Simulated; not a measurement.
# SnMnF5, PBE +U: a self-consistent calculation at fixed positions

Program: an electronic-structure code (development build), plane waves with its own PAW datasets. The cell is a crystal's, with a point defect. It was generated, and needn't be a real material.

## Input

Lengths are in Å, energies in eV and positions fractional. Keys for the starting density, mixing and convergence are left out.

```yaml
crystal:
  lattice:
    - [2.813511, 4.887904, 0.059041]
    - [-2.603638, 4.766733, -0.022153]
    - [0.000761, -3.199663, 4.608279]
  atoms:
    - { symbol: Sn, position: [0.060565, 0.979379, 0.008389] }
    - { symbol: Mn, position: [0.525176, 0.49144, 0.484535], spin: 4.5 }
    - { symbol: F, position: [0.383461, 0.808965, 0.172974] }
    - { symbol: F, position: [0.025088, 0.381429, 0.213117] }
    - { symbol: F, position: [0.783908, 0.017342, 0.225006] }
    - { symbol: F, position: [0.958012, 0.548881, 0.715963] }
    - { symbol: F, position: [0.213959, 0.981158, 0.749034] }
kpoints:
  mp_grid: { grid: [4, 4, 4], shift: [0.0, 0.0, 0.0] }
magnetization:
  spin_polarized: true
scf:
  occupations: { method: gaussian, width: 0.0226 }
  lower_state_search: "off"
hamiltonian:
  pseudopotentials: { kind: paw }
  xc: pbe
  hubbard:
    projectors: all-electron-ortho-atomic
    sites: [{ species: Mn, l: d, u_eff: 6.68 }]
total_charge: 1
basis:
  ecutwfc: 420
```

## Result

- Free energy: -13964.8982 eV per cell, -1994.9855 eV per atom (its zero depends on the PAW datasets)
- Energy extrapolated to zero smearing: -13964.8982 eV per cell
- Valence electrons: 63
- k-points at the start of the run: 36
- Spin: collinear
- Total spin moment of the cell: about 5.0 μB

Electrons near each atom are the smooth valence density's integral over a sphere (radii in Å: Sn 1.40, Mn 1.40, F 0.96). The spheres may overlap, only waves up to 11 Å⁻¹ are summed, and the values aren't ionic charges. The spin moments are the program's own, from other spheres that don't overlap.

| Atom | Electrons | Spin moment, μB |
|---|---|---|
| Sn 1 | 13.73 | 0.00 |
| Mn 2 | 13.25 | 4.42 |
| F 3 | 7.01 | 0.00 |
| F 4 | 6.72 | 0.00 |
| F 5 | 6.59 | 0.00 |
| F 6 | 6.60 | 0.00 |
| F 7 | 6.65 | -0.01 |

Eigenvalues of the Hubbard occupation matrices (spin up; spin down):

- Mn 2 3d: 0.99 1.00 1.00 1.00 1.00; 0.01 0.01 0.01 0.01 0.04

Long-wave Fourier components of the smooth valence density, as its integral over the cell times exp(-iG·r), in electrons:

| h k l | d, Å | Re | Im |
|---|---|---|---|
| 0 0 1 | 4.619 | 2.33 | -7.31 |
| 1 0 0 | 4.588 | 8.27 | -5.47 |
| 1 1 -1 | 4.546 | -3.39 | 0.73 |
| 0 1 0 | 4.365 | 2.29 | 4.28 |
| 1 1 0 | 3.971 | 15.5 | -12.5 |
| 1 0 -1 | 3.897 | 12.3 | -11.5 |
| 0 1 -1 | 3.892 | 25.2 | 5.66 |
| 1 0 1 | 2.852 | 20.4 | -1.65 |
| 2 1 -1 | 2.819 | 6.00 | -10.3 |
| 1 1 -2 | 2.805 | 25.0 | -0.60 |
| 0 1 1 | 2.745 | 16.9 | 0.29 |
| 1 2 -1 | 2.713 | 3.12 | 1.20 |
| 1 -1 0 | 2.706 | 4.83 | -2.07 |
| 2 1 0 | 2.430 | -24.6 | -2.66 |

This state isn't known to be the ground state.
